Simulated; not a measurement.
# Rh3S7, PBE: a self-consistent calculation at fixed positions

Program: an electronic-structure code (development build), plane waves with its own PAW datasets. The cell is a crystal's, with a point defect. It was generated, and needn't be a real material.

## Input

Lengths are in Å, energies in eV and positions fractional. Keys for the starting density, mixing and convergence are left out.

```yaml
crystal:
  lattice:
    - [5.966855, 0.121975, -0.308815]
    - [0.045949, 5.594376, 0.147794]
    - [-0.386354, 0.070078, 5.671849]
  atoms:
    - { symbol: Rh, position: [0.00335, 0.519828, 0.487148] }
    - { symbol: Rh, position: [0.482449, 0.02224, 0.48707] }
    - { symbol: Rh, position: [0.492391, 0.503676, 0.002291] }
    - { symbol: S, position: [0.369468, 0.404444, 0.375992] }
    - { symbol: S, position: [0.62455, 0.588042, 0.629318] }
    - { symbol: S, position: [0.860295, 0.098554, 0.618506] }
    - { symbol: S, position: [0.621119, 0.878138, 0.124578] }
    - { symbol: S, position: [0.119188, 0.878373, 0.369447] }
    - { symbol: S, position: [0.380237, 0.119184, 0.871806] }
    - { symbol: S, position: [0.88139, 0.349351, 0.100819] }
kpoints:
  mp_grid: { grid: [3, 3, 3], shift: [0.5, 0.5, 0.5] }
magnetization:
  spin_polarized: false
scf:
  occupations: { method: fermi_dirac }
  lower_state_search: "off"
hamiltonian:
  pseudopotentials: { kind: paw }
  xc: pbe
basis:
  ecutwfc: 420
```

## Result

- Free energy: -25523.8599 eV per cell, -2552.3860 eV per atom (its zero depends on the PAW datasets)
- Energy extrapolated to zero smearing: -25523.7749 eV per cell
- Valence electrons: 93
- k-points at the start of the run: 14
- Spin: not polarised

Electrons near each atom are the smooth valence density's integral over a sphere (radii in Å: Rh 1.40, S 1.32). The spheres may overlap, only waves up to 11 Å⁻¹ are summed, and the values aren't ionic charges.

| Atom | Electrons |
|---|---|
| Rh 1 | 16.22 |
| Rh 2 | 16.46 |
| Rh 3 | 16.34 |
| S 4 | 5.48 |
| S 5 | 5.31 |
| S 6 | 5.15 |
| S 7 | 5.28 |
| S 8 | 5.30 |
| S 9 | 5.29 |
| S 10 | 5.09 |

Long-wave Fourier components of the smooth valence density, as its integral over the cell times exp(-iG·r), in electrons:

| h k l | d, Å | Re | Im |
|---|---|---|---|
| 1 0 0 | 5.931 | -18.1 | 0.99 |
| 0 0 1 | 5.640 | -17.3 | -5.47 |
| 0 1 0 | 5.590 | -11.1 | -3.31 |
| 1 0 -1 | 4.357 | -12.4 | 5.30 |
| 1 1 0 | 4.134 | -11.1 | -0.15 |
| 0 1 1 | 4.056 | -8.29 | -0.36 |
| 1 -1 0 | 4.004 | -8.89 | -2.98 |
| 0 1 -1 | 3.890 | -12.7 | -3.31 |
| 1 0 1 | 3.861 | -16.5 | 0.92 |
| 1 -1 -1 | 3.451 | 26.7 | 1.67 |
| 1 1 -1 | 3.422 | 23.7 | -6.39 |
| 1 1 1 | 3.253 | 27.4 | -3.36 |
| 1 -1 1 | 3.106 | 27.2 | 8.14 |
| 2 0 0 | 2.965 | 31.6 | 5.31 |

This state isn't known to be the ground state.
